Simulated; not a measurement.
# ReTe6K2, HSE06: a self-consistent calculation at fixed positions

Program: an electronic-structure code (development build), plane waves with its own PAW datasets. The cell is a known structure type with other elements put in, then strained and with its atoms displaced. It was generated, and needn't be a real material.

## Input

Lengths are in Å, energies in eV and positions fractional. Keys for the starting density, mixing and convergence are left out.

```yaml
crystal:
  lattice:
    - [3.549647, 6.328769, -0.008656]
    - [-3.558203, 6.333709, -0.01922]
    - [0.008232, -0.012541, 5.599506]
  atoms:
    - { symbol: Re, position: [0.007099, 0.008672, 0.985161] }
    - { symbol: Te, position: [0.320904, 0.816566, 0.204336] }
    - { symbol: Te, position: [0.7813, 0.391641, 0.169361] }
    - { symbol: Te, position: [0.825882, 0.840049, 0.22783] }
    - { symbol: Te, position: [0.149339, 0.205135, 0.738809] }
    - { symbol: Te, position: [0.170113, 0.668327, 0.793231] }
    - { symbol: Te, position: [0.658419, 0.164648, 0.77898] }
    - { symbol: K, position: [0.352648, 0.359164, 0.303697] }
    - { symbol: K, position: [0.674918, 0.670748, 0.717048] }
kpoints:
  mp_grid: { grid: [2, 2, 2], shift: [0, 0, 0] }
magnetization:
  spin_polarized: false
scf:
  occupations: { method: fermi_dirac }
hamiltonian:
  pseudopotentials: { kind: paw }
  xc: hse06
basis:
  ecutwfc: 420
```

## Result

The hybrid ran on the mesh above. Its free energy and density were then corrected to a 3×3×3 mesh, by adding the change that a PBE run showed between the two meshes.

- Free energy: -55849.9579 eV per cell, -6205.5509 eV per atom (its zero depends on the PAW datasets)
- Valence electrons: 129
- k-points at the start of the run: 8
- Spin: not polarised

Electrons near each atom are the smooth valence density's integral over a sphere (radii in Å: Re 1.40, Te 1.40, K 1.40). The spheres may overlap, only waves up to 11 Å⁻¹ are summed, and the values aren't ionic charges.

| Atom | Electrons |
|---|---|
| Re 1 | 14.44 |
| Te 2 | 14.33 |
| Te 3 | 14.16 |
| Te 4 | 14.12 |
| Te 5 | 14.14 |
| Te 6 | 14.28 |
| Te 7 | 14.18 |
| K 8 | 7.90 |
| K 9 | 7.90 |

Long-wave Fourier components of the smooth valence density, as its integral over the cell times exp(-iG·r), in electrons:

| h k l | d, Å | Re | Im |
|---|---|---|---|
| 1 1 0 | 6.331 | 20.3 | 2.20 |
| 0 1 0 | 6.202 | 10.9 | 2.50 |
| 1 0 0 | 6.194 | 15.3 | 1.85 |
| 0 0 1 | 5.599 | 25.6 | 3.03 |
| 1 1 -1 | 4.204 | 26.4 | 0.43 |
| 1 1 1 | 4.185 | 11.8 | -6.44 |
| 0 1 -1 | 4.166 | -5.29 | -0.15 |
| 1 0 1 | 4.155 | 22.6 | 9.17 |
| 1 0 -1 | 4.153 | 3.03 | -1.62 |
| 0 1 1 | 4.146 | 24.8 | 5.03 |
| 1 2 0 | 3.631 | 0.21 | 8.44 |
| 2 1 0 | 3.627 | -0.77 | -6.37 |
| 1 -1 0 | 3.554 | 1.61 | -2.13 |
| 2 2 0 | 3.166 | -22.6 | 0.52 |

This state isn't known to be the ground state.
